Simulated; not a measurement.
# F6CdRh, LDA with spin-orbit coupling: a self-consistent calculation at fixed positions

Program: an electronic-structure code (development build), plane waves with its own PAW datasets. The cell is a known structure type with other elements put in, at an estimated volume. It was generated, and needn't be a real material.

## Input

Lengths are in Å, energies in eV and positions fractional. Keys for the starting density, mixing and convergence are left out.

```yaml
crystal:
  lattice:
    - [5.021085, 0.0, 0.0]
    - [-2.510543, 4.348388, 0.0]
    - [-2.510543, 1.449463, 4.741041]
  atoms:
    - { symbol: F, position: [0.25, 0.083, 0.751] }
    - { symbol: F, position: [0.917, 0.416, 0.751] }
    - { symbol: F, position: [0.584, 0.75, 0.751] }
    - { symbol: F, position: [0.75, 0.917, 0.249] }
    - { symbol: F, position: [0.083, 0.584, 0.249] }
    - { symbol: F, position: [0.416, 0.25, 0.249] }
    - { symbol: Cd, position: [0.5, 0.5, 0.5] }
    - { symbol: Rh, position: [0.0, 0.0, 0.0] }
kpoints:
  mp_grid: { grid: [4, 4, 4], shift: [0.0, 0.0, 0.0] }
magnetization:
  noncollinear: true
  spin_orbit: true
scf:
  occupations: { method: fermi_dirac, width: 0.0778 }
hamiltonian:
  pseudopotentials: { kind: paw_fr }
  xc: lda
basis:
  ecutwfc: 420
```

## Result

- Free energy: -19159.0145 eV per cell, -2394.8768 eV per atom (its zero depends on the PAW datasets)
- Energy extrapolated to zero smearing: -19158.9432 eV per cell
- Valence electrons: 79
- k-points at the start of the run: 64 (the crystal's symmetry wasn't imposed)
- Spin: spinor wavefunctions, with every site's spin moment under 0.01 μB

Electrons near each atom are the smooth valence density's integral over a sphere (radii in Å: F 0.96, Cd 1.40, Rh 1.40). The spheres may overlap, only waves up to 11 Å⁻¹ are summed, and the values aren't ionic charges.

| Atom | Electrons |
|---|---|
| F 1 | 6.64 |
| F 2 | 6.64 |
| F 3 | 6.64 |
| F 4 | 6.64 |
| F 5 | 6.64 |
| F 6 | 6.64 |
| Cd 7 | 19.19 |
| Rh 8 | 16.07 |

Long-wave Fourier components of the smooth valence density, as its integral over the cell times exp(-iG·r), in electrons:

| h k l | d, Å | Re | Im |
|---|---|---|---|
| 0 0 1 | 4.741 | -2.80 | 0.00 |
| 0 1 0 | 4.158 | -3.03 | 0.00 |
| 1 -1 -1 | 4.158 | -3.03 | 0.00 |
| 1 0 0 | 4.158 | -3.03 | 0.00 |
| 0 1 1 | 3.710 | 27.0 | 0.00 |
| 1 -1 0 | 3.710 | 27.0 | 0.00 |
| 1 0 -1 | 3.710 | 27.0 | 0.00 |
| 1 -1 -2 | 2.753 | 22.3 | 0.00 |
| 0 1 -1 | 2.753 | 22.3 | 0.00 |
| 1 0 1 | 2.753 | 22.3 | 0.00 |
| 1 -2 -1 | 2.510 | 6.17 | 0.00 |
| 1 1 0 | 2.510 | 6.17 | 0.00 |
| 2 -1 -1 | 2.510 | 6.17 | 0.00 |
| 0 1 2 | 2.381 | -2.92 | 0.00 |

This state isn't known to be the ground state.
